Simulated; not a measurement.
# As4Cl20, r2SCAN: a self-consistent calculation at fixed positions

Program: an electronic-structure code (development build), plane waves with its own PAW datasets. The cell is disordered. It was generated, and needn't be a real material.

## Input

Lengths are in Å, energies in eV and positions fractional. Keys for the starting density, mixing and convergence are left out.

```yaml
crystal:
  lattice:
    - [7.956704, -1.115392, -0.345139]
    - [-1.571687, 8.9626, 1.710517]
    - [-0.112728, -1.770602, 9.510584]
  atoms:
    - { symbol: As, position: [0.121549, 0.220521, 0.006201] }
    - { symbol: As, position: [0.004663, 0.506859, 0.121757] }
    - { symbol: As, position: [0.963788, 0.82555, 0.955995] }
    - { symbol: As, position: [0.626626, 0.797328, 0.745019] }
    - { symbol: Cl, position: [0.629327, 0.877747, 0.075034] }
    - { symbol: Cl, position: [0.753283, 0.430215, 0.378488] }
    - { symbol: Cl, position: [0.623864, 0.089518, 0.313858] }
    - { symbol: Cl, position: [0.28905, 0.045413, 0.798527] }
    - { symbol: Cl, position: [0.558913, 0.546465, 0.982548] }
    - { symbol: Cl, position: [0.805625, 0.447604, 0.691917] }
    - { symbol: Cl, position: [0.027906, 0.233723, 0.685745] }
    - { symbol: Cl, position: [0.382797, 0.282862, 0.268729] }
    - { symbol: Cl, position: [0.264072, 0.996832, 0.445679] }
    - { symbol: Cl, position: [0.48277, 0.626262, 0.282182] }
    - { symbol: Cl, position: [0.320158, 0.990448, 0.108268] }
    - { symbol: Cl, position: [0.152338, 0.580098, 0.441359] }
    - { symbol: Cl, position: [0.647787, 0.252968, 0.036225] }
    - { symbol: Cl, position: [0.613173, 0.11615, 0.626415] }
    - { symbol: Cl, position: [0.878533, 0.754432, 0.270172] }
    - { symbol: Cl, position: [0.281935, 0.700327, 0.913201] }
    - { symbol: Cl, position: [0.044384, 0.769804, 0.649691] }
    - { symbol: Cl, position: [0.418526, 0.362438, 0.579919] }
    - { symbol: Cl, position: [0.012635, 0.254329, 0.343714] }
    - { symbol: Cl, position: [0.855981, 0.963009, 0.499192] }
kpoints:
  mp_grid: { grid: [3, 2, 2], shift: [0.0, 0.0, 0.5] }
magnetization:
  spin_polarized: false
scf:
  occupations: { method: fermi_dirac, width: 0.051 }
  lower_state_search: "off"
hamiltonian:
  pseudopotentials: { kind: paw }
  xc: r2scan
basis:
  ecutwfc: 500
```

## Result

- Free energy: -41110.7677 eV per cell, -1712.9487 eV per atom (its zero depends on the PAW datasets)
- Energy extrapolated to zero smearing: -41110.5985 eV per cell
- Valence electrons: 200
- k-points at the start of the run: 6
- Spin: not polarised

Electrons near each atom are the smooth valence density's integral over a sphere (radii in Å: As 1.40, Cl 1.28). The spheres may overlap, only waves up to 11 Å⁻¹ are summed, and the values aren't ionic charges.

| Atom | Electrons |
|---|---|
| As 1 | 13.16 |
| As 2 | 13.13 |
| As 3 | 13.17 |
| As 4 | 13.13 |
| Cl 5 | 5.94 |
| Cl 6 | 5.90 |
| Cl 7 | 5.86 |
| Cl 8 | 5.94 |
| Cl 9 | 5.94 |
| Cl 10 | 5.89 |
| Cl 11 | 5.90 |
| Cl 12 | 5.87 |
| Cl 13 | 5.88 |
| Cl 14 | 5.88 |
| Cl 15 | 5.95 |
| Cl 16 | 5.88 |
| Cl 17 | 5.92 |
| Cl 18 | 5.88 |
| Cl 19 | 5.94 |
| Cl 20 | 5.99 |
| Cl 21 | 5.90 |
| Cl 22 | 5.89 |
| Cl 23 | 5.91 |
| Cl 24 | 5.90 |

Long-wave Fourier components of the smooth valence density, as its integral over the cell times exp(-iG·r), in electrons:

| h k l | d, Å | Re | Im |
|---|---|---|---|
| 0 0 1 | 9.671 | 17.1 | -5.25 |
| 0 1 0 | 8.802 | 4.85 | 2.79 |
| 1 0 0 | 7.642 | 14.5 | 4.12 |
| 1 -1 0 | 6.932 | 5.80 | -5.39 |
| 0 1 -1 | 6.518 | 12.9 | -3.95 |
| 0 1 1 | 6.502 | -13.8 | 24.4 |
| 1 0 -1 | 6.079 | 13.7 | -4.18 |
| 1 0 1 | 5.917 | 6.09 | -11.5 |
| 1 -1 -1 | 5.697 | 10.0 | -10.6 |
| 1 -1 1 | 5.573 | 4.75 | 9.90 |
| 1 1 0 | 5.048 | -21.6 | -2.32 |
| 0 0 2 | 4.835 | 9.39 | -6.91 |
| 1 1 -1 | 4.511 | -16.0 | -15.5 |
| 1 -2 0 | 4.458 | 9.77 | -8.12 |

This state isn't known to be the ground state.
